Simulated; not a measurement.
# AgCH4, r2SCAN: a self-consistent calculation at fixed positions

Program: an electronic-structure code (development build), plane waves with its own PAW datasets. The system is an isolated atom, molecule or cluster in a periodic box.

## Input

Lengths are in Å, energies in eV and positions fractional. Keys for the starting density, mixing and convergence are left out.

```yaml
crystal:
  lattice:
    - [12.716853, 0.0, 0.0]
    - [0.0, 12.716853, 0.0]
    - [0.0, 0.0, 12.716853]
  atoms:
    - { symbol: Ag, position: [0.5, 0.5, 0.5], spin: 1.0 }
    - { symbol: C, position: [0.5, 0.5, 0.663448398] }
    - { symbol: H, position: [0.5, 0.580911465, 0.691733697] }
    - { symbol: H, position: [0.429928616, 0.459544268, 0.691733697] }
    - { symbol: H, position: [0.570071384, 0.459544268, 0.691733697] }
    - { symbol: H, position: [0.5, 0.5, 0.374508429] }
kpoints:
  mp_grid: { grid: [1, 1, 1], shift: [0.0, 0.0, 0.0] }
magnetization:
  spin_polarized: true
scf:
  occupations: { method: fermi_dirac }
hamiltonian:
  pseudopotentials: { kind: paw }
  xc: r2scan
basis:
  ecutwfc: 500
```

## Result

- Free energy: -7915.9677 eV per cell, -1319.3280 eV per atom (its zero depends on the PAW datasets)
- Energy extrapolated to zero smearing: -7915.9248 eV per cell
- Valence electrons: 27
- k-points at the start of the run: 1
- Spin: collinear
- Total spin moment of the cell: about 1.0 μB

Electrons near each atom are the smooth valence density's integral over a sphere (radii in Å: Ag 1.40, C 1.06, H 0.66). The spheres may overlap, only waves up to 11 Å⁻¹ are summed, and the values aren't ionic charges. The spin moments are the program's own, from other spheres that don't overlap.

| Atom | Electrons | Spin moment, μB |
|---|---|---|
| Ag 1 | 18.20 | 0.04 |
| C 2 | 4.34 | 0.11 |
| H 3 | 0.87 | 0.00 |
| H 4 | 0.87 | 0.00 |
| H 5 | 0.87 | 0.00 |
| H 6 | 0.64 | 0.14 |

Long-wave Fourier components of the smooth valence density, as its integral over the cell times exp(-iG·r), in electrons:

| h k l | d, Å | Re | Im |
|---|---|---|---|
| 0 0 1 | 12.717 | -22.3 | 5.13 |
| 0 1 0 | 12.717 | -26.1 | -0.01 |
| 1 0 0 | 12.717 | -26.1 | 0.00 |
| 0 1 1 | 8.992 | 21.7 | -4.85 |
| 0 1 -1 | 8.992 | 21.6 | 4.85 |
| 1 0 1 | 8.992 | 21.6 | -4.85 |
| 1 0 -1 | 8.992 | 21.6 | 4.85 |
| 1 1 0 | 8.992 | 25.3 | -0.02 |
| 1 -1 0 | 8.992 | 25.3 | 0.02 |
| 1 1 1 | 7.342 | -21.0 | 4.59 |
| 1 1 -1 | 7.342 | -21.1 | -4.57 |
| 1 -1 1 | 7.342 | -21.1 | 4.57 |
| 1 -1 -1 | 7.342 | -21.0 | -4.59 |
| 0 0 2 | 6.358 | 13.5 | -3.85 |

This state isn't known to be the ground state.
